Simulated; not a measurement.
# Cr2F6Cs2, PBE +U: a self-consistent calculation at fixed positions

Program: an electronic-structure code (development build), plane waves with its own PAW datasets. The cell is a known structure type with other elements put in, at an estimated volume. It was generated, and needn't be a real material.

## Input

Lengths are in Å, energies in eV and positions fractional. Keys for the starting density, mixing and convergence are left out.

```yaml
crystal:
  lattice:
    - [0.0, 4.19071956, 4.19071956]
    - [4.19071956, 0.0, 4.19071956]
    - [4.19071956, 4.19071956, 0.0]
  atoms:
    - { symbol: Cr, position: [0.0, 0.0, 0.0], spin: 4.0 }
    - { symbol: Cr, position: [0.5, 0.5, 0.5], spin: 4.0 }
    - { symbol: F, position: [0.75, 0.25, 0.25] }
    - { symbol: F, position: [0.25, 0.75, 0.75] }
    - { symbol: F, position: [0.25, 0.75, 0.25] }
    - { symbol: F, position: [0.75, 0.25, 0.75] }
    - { symbol: F, position: [0.25, 0.25, 0.75] }
    - { symbol: F, position: [0.75, 0.75, 0.25] }
    - { symbol: Cs, position: [0.25, 0.25, 0.25] }
    - { symbol: Cs, position: [0.75, 0.75, 0.75] }
kpoints:
  mp_grid: { grid: [4, 4, 4], shift: [0.0, 0.0, 0.0] }
magnetization:
  spin_polarized: true
scf:
  occupations: { method: fermi_dirac, width: 0.0156 }
hamiltonian:
  pseudopotentials: { kind: paw }
  xc: pbe
  hubbard:
    projectors: all-electron-ortho-atomic
    sites: [{ species: Cr, l: d, u_eff: 6.04 }]
basis:
  ecutwfc: 420
```

## Result

- Free energy: -22950.8411 eV per cell, -2295.0841 eV per atom (its zero depends on the PAW datasets)
- Energy extrapolated to zero smearing: -22950.8411 eV per cell
- Valence electrons: 88
- k-points at the start of the run: 36 (the crystal's symmetry wasn't imposed)
- Spin: collinear
- Total spin moment of the cell: about 8.0 μB

Electrons near each atom are the smooth valence density's integral over a sphere (radii in Å: Cr 1.40, F 0.96, Cs 1.40). The spheres may overlap, only waves up to 11 Å⁻¹ are summed, and the values aren't ionic charges. The spin moments are the program's own, from other spheres that don't overlap.

| Atom | Electrons | Spin moment, μB |
|---|---|---|
| Cr 1 | 13.20 | 3.24 |
| Cr 2 | 13.20 | 3.24 |
| F 3 | 6.75 | 0.02 |
| F 4 | 6.75 | 0.02 |
| F 5 | 6.75 | 0.02 |
| F 6 | 6.75 | 0.02 |
| F 7 | 6.75 | 0.02 |
| F 8 | 6.75 | 0.02 |
| Cs 9 | 6.76 | 0.00 |
| Cs 10 | 6.76 | 0.00 |

Long-wave Fourier components of the smooth valence density, as the integral over the cell of the density times exp(-iG·r), in electrons:

| h k l | d, Å | Re | Im |
|---|---|---|---|
| 0 1 1 | 4.191 | 24.4 | 0.00 |
| 1 0 1 | 4.191 | 24.5 | 0.00 |
| 1 1 0 | 4.191 | 24.5 | 0.00 |
| 0 1 -1 | 2.963 | 13.4 | 0.00 |
| 1 0 -1 | 2.963 | 13.4 | 0.00 |
| 1 1 2 | 2.963 | 13.4 | 0.00 |
| 1 -1 0 | 2.963 | 13.4 | 0.00 |
| 1 2 1 | 2.963 | 13.4 | 0.00 |
| 2 1 1 | 2.963 | 13.4 | 0.00 |
| 1 0 2 | 2.527 | -0.11 | 0.00 |
| 1 1 -1 | 2.527 | 0.11 | 0.00 |
| 1 2 0 | 2.527 | 0.11 | 0.00 |
| 1 -1 1 | 2.527 | -0.11 | 0.00 |
| 2 0 1 | 2.527 | -0.11 | 0.00 |

This state isn't known to be the ground state.
